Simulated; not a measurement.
# PtLu, a composed functional: a self-consistent calculation at fixed positions

Program: an electronic-structure code (development build), plane waves with its own PAW datasets. The cell is a known structure type with other elements put in, at an estimated volume. It was generated, and needn't be a real material.

## Input

Lengths are in Å, energies in eV and positions fractional. Keys for the starting density, mixing and convergence are left out.

```yaml
crystal:
  lattice:
    - [3.462689, 0.0, 0.0]
    - [0.0, 3.462689, 0.0]
    - [0.0, 0.0, 3.462689]
  atoms:
    - { symbol: Pt, position: [0.0, 0.0, 0.0] }
    - { symbol: Lu, position: [0.5, 0.5, 0.5] }
kpoints:
  mp_grid: { grid: [3, 3, 3], shift: [0, 0, 0] }
magnetization:
  spin_polarized: false
scf:
  occupations: { method: fermi_dirac, width: 0.0129 }
hamiltonian:
  pseudopotentials: { kind: paw }
  xc: { preset: r2scan0, exx: 0.341 }
basis:
  ecutwfc: 500
```

## Result

The hybrid ran on the mesh above. Its free energy and density were then corrected to a 5×5×5 mesh, by adding the change that an r2SCAN run showed between the two meshes.

- Free energy: -27272.0925 eV per cell, -13636.0462 eV per atom (its zero depends on the PAW datasets)
- Valence electrons: 43
- k-points at the start of the run: 4
- Spin: not polarised

Electrons near each atom are the smooth valence density's integral over a sphere (radii in Å: Pt 1.40, Lu 1.40). The spheres may overlap, only waves up to 11 Å⁻¹ are summed, and the values aren't ionic charges.

| Atom | Electrons |
|---|---|
| Pt 1 | 17.07 |
| Lu 2 | 22.80 |

Long-wave Fourier components of the smooth valence density, as the integral over the cell of the density times exp(-iG·r), in electrons:

| h k l | d, Å | Re | Im |
|---|---|---|---|
| 0 0 1 | 3.463 | -6.15 | 0.00 |
| 0 1 0 | 3.463 | -6.15 | 0.00 |
| 1 0 0 | 3.463 | -6.15 | 0.00 |
| 0 1 1 | 2.449 | 23.7 | 0.00 |
| 0 1 -1 | 2.449 | 23.7 | 0.00 |
| 1 0 1 | 2.449 | 23.7 | 0.00 |
| 1 0 -1 | 2.449 | 23.7 | 0.00 |
| 1 1 0 | 2.449 | 23.7 | 0.00 |
| 1 -1 0 | 2.449 | 23.7 | 0.00 |
| 1 1 1 | 1.999 | -6.35 | 0.00 |
| 1 1 -1 | 1.999 | -6.35 | 0.00 |
| 1 -1 1 | 1.999 | -6.35 | 0.00 |
| 1 -1 -1 | 1.999 | -6.35 | 0.00 |
| 0 0 2 | 1.731 | 15.4 | 0.00 |

This state isn't known to be the ground state.
